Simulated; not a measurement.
# HfPd, a composed functional: a self-consistent calculation at fixed positions

Program: an electronic-structure code (development build), plane waves with its own PAW datasets. The cell is a known structure type with other elements put in, at an estimated volume. It was generated, and needn't be a real material.

## Input

Lengths are in Å, energies in eV and positions fractional. Keys for the starting density, mixing and convergence are left out.

```yaml
crystal:
  lattice:
    - [1.50676, 2.609783, 0.0]
    - [-1.50676, 2.609783, 0.0]
    - [0.0, 0.0, 4.49812]
  atoms:
    - { symbol: Hf, position: [0.0, 0.0, 0.0] }
    - { symbol: Pd, position: [0.3333, 0.3334, 0.5] }
kpoints:
  mp_grid: { grid: [7, 7, 4], shift: [0.0, 0.0, 0.5] }
magnetization:
  spin_polarized: false
scf:
  occupations: { method: fermi_dirac }
  lower_state_search: "off"
hamiltonian:
  pseudopotentials: { kind: paw }
  xc: { exchange: { slater: 0.71, rpw86: 0.29 }, correlation: pbe }
basis:
  ecutwfc: 420
```

## Result

- Free energy: -22367.8713 eV per cell, -11183.9357 eV per atom (its zero depends on the PAW datasets)
- Energy extrapolated to zero smearing: -22367.8277 eV per cell
- Valence electrons: 44
- k-points at the start of the run: 32
- Spin: not polarised

Electrons near each atom are the smooth valence density's integral over a sphere (radii in Å: Hf 1.40, Pd 1.40). The spheres may overlap, only waves up to 11 Å⁻¹ are summed, and the values aren't ionic charges.

| Atom | Electrons |
|---|---|
| Hf 1 | 24.17 |
| Pd 2 | 17.36 |

Long-wave Fourier components of the smooth valence density, as its integral over the cell times exp(-iG·r), in electrons:

| h k l | d, Å | Re | Im |
|---|---|---|---|
| 0 0 1 | 4.498 | 6.62 | 0.00 |
| 0 1 0 | 2.610 | 10.5 | -8.87 |
| 1 1 0 | 2.610 | 10.5 | 8.88 |
| 1 0 0 | 2.610 | 10.5 | -8.88 |
| 0 1 1 | 2.257 | 18.1 | 7.47 |
| 0 1 -1 | 2.257 | 18.1 | 7.47 |
| 1 1 1 | 2.257 | 18.1 | -7.47 |
| 1 1 -1 | 2.257 | 18.1 | -7.47 |
| 1 0 1 | 2.257 | 18.1 | 7.47 |
| 1 0 -1 | 2.257 | 18.1 | 7.47 |
| 0 0 2 | 2.249 | 22.4 | 0.00 |
| 0 1 2 | 1.704 | 7.03 | -4.83 |
| 0 1 -2 | 1.704 | 7.03 | -4.83 |
| 1 0 2 | 1.704 | 7.04 | -4.84 |

This state isn't known to be the ground state.
